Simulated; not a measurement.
# Ba2YO6Re, a composed functional: a self-consistent calculation at fixed positions

Program: an electronic-structure code (development build), plane waves with its own PAW datasets. The cell is strained, with displaced atoms. It was generated, and needn't be a real material.

## Input

Lengths are in Å, energies in eV and positions fractional. Keys for the starting density, mixing and convergence are left out.

```yaml
crystal:
  lattice:
    - [0.028967, 4.099468, 4.164837]
    - [4.316569, -0.120792, 4.314595]
    - [4.282885, 4.215544, -0.087108]
  atoms:
    - { symbol: Ba, position: [0.299003, 0.208466, 0.249431] }
    - { symbol: Ba, position: [0.742093, 0.754246, 0.76376] }
    - { symbol: "Y", position: [0.501199, 0.512138, 0.489563] }
    - { symbol: O, position: [0.733, 0.265875, 0.263475] }
    - { symbol: O, position: [0.238631, 0.759528, 0.26111] }
    - { symbol: O, position: [0.274557, 0.760874, 0.774347] }
    - { symbol: O, position: [0.769446, 0.252741, 0.75605] }
    - { symbol: O, position: [0.266268, 0.264114, 0.713189] }
    - { symbol: O, position: [0.756702, 0.743629, 0.242107] }
    - { symbol: Re, position: [0.006529, 0.994034, 0.017943] }
kpoints:
  mp_grid: { grid: [4, 4, 4], shift: [0.5, 0.5, 0.0] }
magnetization:
  spin_polarized: false
scf:
  occupations: { method: methfessel_paxton, width: 0.0367 }
  lower_state_search: "off"
hamiltonian:
  pseudopotentials: { kind: paw }
  xc: { exchange: pbe, correlation: pbe }
basis:
  ecutwfc: 420
```

## Result

- Free energy: -30029.2908 eV per cell, -3002.9291 eV per atom (its zero depends on the PAW datasets)
- Energy extrapolated to zero smearing: -30029.2905 eV per cell
- Valence electrons: 82
- k-points at the start of the run: 32
- Spin: not polarised

Electrons near each atom are the smooth valence density's integral over a sphere (radii in Å: Ba 1.40, Y 1.40, O 0.95, Re 1.40). The spheres may overlap, only waves up to 11 Å⁻¹ are summed, and the values aren't ionic charges.

| Atom | Electrons |
|---|---|
| Ba 1 | 7.37 |
| Ba 2 | 7.35 |
| Y 3 | 9.61 |
| O 4 | 5.66 |
| O 5 | 5.71 |
| O 6 | 5.64 |
| O 7 | 5.61 |
| O 8 | 5.62 |
| O 9 | 5.66 |
| Re 10 | 13.48 |

Long-wave Fourier components of the smooth valence density, as its integral over the cell times exp(-iG·r), in electrons:

| h k l | d, Å | Re | Im |
|---|---|---|---|
| 0 1 0 | 5.038 | 4.73 | 1.18 |
| 0 0 1 | 4.986 | 3.24 | -1.97 |
| 1 1 1 | 4.849 | 5.48 | -1.62 |
| 1 0 0 | 4.806 | 0.54 | -0.06 |
| 0 1 1 | 4.285 | 17.7 | 0.68 |
| 1 1 0 | 4.278 | 17.2 | -1.31 |
| 1 0 1 | 4.213 | 17.3 | 0.76 |
| 0 1 -1 | 3.089 | 11.8 | 3.29 |
| 1 2 1 | 3.050 | 11.7 | 0.48 |
| 1 0 -1 | 3.006 | 11.2 | 0.91 |
| 1 -1 0 | 3.005 | 10.8 | -2.95 |
| 1 1 2 | 3.003 | 11.6 | 4.02 |
| 2 1 1 | 2.921 | 9.87 | -3.13 |
| 1 2 0 | 2.628 | 3.55 | 0.66 |

This state isn't known to be the ground state.
